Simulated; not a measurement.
# Na4Mg2Pb2, PBE: a self-consistent calculation at fixed positions

Program: an electronic-structure code (development build), plane waves with its own PAW datasets. The cell is strained, with displaced atoms. It was generated, and needn't be a real material.

## Input

Lengths are in Å, energies in eV and positions fractional. Keys for the starting density, mixing and convergence are left out.

```yaml
crystal:
  lattice:
    - [5.237347, 0.014708, -0.007558]
    - [-2.605936, 4.521007, 0.024054]
    - [-0.015044, 0.046599, 10.340655]
  atoms:
    - { symbol: Na, position: [0.341248, 0.67847, 0.576182] }
    - { symbol: Na, position: [0.662853, 0.323025, 0.074994] }
    - { symbol: Na, position: [0.334972, 0.655584, 0.916367] }
    - { symbol: Na, position: [0.670624, 0.334766, 0.427394] }
    - { symbol: Mg, position: [0.026623, 0.003169, 0.250846] }
    - { symbol: Mg, position: [0.994666, 0.00363, 0.743322] }
    - { symbol: Pb, position: [0.337201, 0.67723, 0.246107] }
    - { symbol: Pb, position: [0.650082, 0.298829, 0.747464] }
kpoints:
  mp_grid: { grid: [4, 4, 2], shift: [0.0, 0.0, 0.5] }
magnetization:
  spin_polarized: false
scf:
  occupations: { method: fermi_dirac }
  lower_state_search: "off"
hamiltonian:
  pseudopotentials: { kind: paw }
  xc: pbe
basis:
  ecutwfc: 420
```

## Result

- Free energy: -33607.0094 eV per cell, -4200.8762 eV per atom (its zero depends on the PAW datasets)
- Energy extrapolated to zero smearing: -33606.9761 eV per cell
- Valence electrons: 84
- k-points at the start of the run: 16
- Spin: not polarised

Electrons near each atom are the smooth valence density's integral over a sphere (radii in Å: Na 1.40, Mg 1.40, Pb 1.40). The spheres may overlap, only waves up to 11 Å⁻¹ are summed, and the values aren't ionic charges.

| Atom | Electrons |
|---|---|
| Na 1 | 8.24 |
| Na 2 | 8.22 |
| Na 3 | 8.23 |
| Na 4 | 8.23 |
| Mg 5 | 8.78 |
| Mg 6 | 8.79 |
| Pb 7 | 12.11 |
| Pb 8 | 12.12 |

Long-wave Fourier components of the smooth valence density, as its integral over the cell times exp(-iG·r), in electrons:

| h k l | d, Å | Re | Im |
|---|---|---|---|
| 0 0 1 | 10.340 | -0.59 | 0.58 |
| 0 0 2 | 5.170 | -21.6 | -1.28 |
| 1 0 0 | 4.545 | -10.9 | -1.33 |
| 0 1 0 | 4.528 | -6.09 | -1.16 |
| 1 -1 0 | 4.523 | -10.7 | 0.08 |
| 1 0 1 | 4.164 | -6.70 | -1.54 |
| 0 1 1 | 4.162 | 5.73 | 0.55 |
| 1 0 -1 | 4.158 | 5.96 | 0.46 |
| 1 -1 -1 | 4.154 | -2.68 | 1.04 |
| 0 1 -1 | 4.134 | -7.07 | -1.38 |
| 1 -1 1 | 4.133 | 2.93 | 0.21 |
| 0 0 3 | 3.447 | -0.44 | 0.20 |
| 0 1 2 | 3.422 | -16.3 | -1.56 |
| 1 0 2 | 3.417 | -13.2 | 2.40 |

This state isn't known to be the ground state.
